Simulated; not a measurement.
# Al, PBE: a self-consistent calculation at fixed positions

Program: an electronic-structure code (development build), plane waves with its own PAW datasets. The system is an isolated atom, molecule or cluster in a periodic box.

## Input

Lengths are in Å, energies in eV and positions fractional. Keys for the starting density, mixing and convergence are left out.

```yaml
crystal:
  lattice:
    - [10.530857, 0.0, 0.0]
    - [0.0, 10.659788, 0.0]
    - [0.0, 0.0, 8.407034]
  atoms:
    - { symbol: Al, position: [0.155594, 0.252286, 0.810323] }
kpoints:
  mp_grid: { grid: [1, 1, 1], shift: [0.0, 0.0, 0.0] }
magnetization:
  spin_polarized: false
scf:
  occupations: { method: cold, width: 0.1295 }
  lower_state_search: "off"
hamiltonian:
  pseudopotentials: { kind: paw }
  xc: pbe
basis:
  ecutwfc: 420
```

## Result

- Free energy: -533.8500 eV per cell, -533.8500 eV per atom (its zero depends on the PAW datasets)
- Energy extrapolated to zero smearing: -533.8180 eV per cell
- Valence electrons: 3
- k-points at the start of the run: 1
- Spin: not polarised

Electrons near each atom are the smooth valence density's integral over a sphere (radii in Å: Al 1.40). The spheres may overlap, only waves up to 11 Å⁻¹ are summed, and the values aren't ionic charges.

| Atom | Electrons |
|---|---|
| Al 1 | 1.54 |

Long-wave Fourier components of the smooth valence density, as its integral over the cell times exp(-iG·r), in electrons:

| h k l | d, Å | Re | Im |
|---|---|---|---|
| 0 1 0 | 10.660 | -0.04 | -2.55 |
| 1 0 0 | 10.531 | 1.42 | -2.11 |
| 0 0 1 | 8.407 | 0.88 | 2.21 |
| 1 1 0 | 7.492 | -1.82 | -1.19 |
| 1 -1 0 | 7.492 | 1.79 | 1.24 |
| 0 1 1 | 6.601 | 1.88 | -0.78 |
| 0 1 -1 | 6.601 | -1.91 | -0.73 |
| 1 0 1 | 6.570 | 1.99 | 0.43 |
| 1 0 -1 | 6.570 | -1.15 | -1.68 |
| 1 1 1 | 5.593 | 0.35 | -1.71 |
| 1 1 -1 | 5.593 | -1.43 | 1.01 |
| 1 -1 1 | 5.593 | -0.40 | 1.70 |
| 1 -1 -1 | 5.593 | 1.46 | -0.96 |
| 0 2 0 | 5.330 | -1.61 | 0.05 |

This state isn't known to be the ground state.
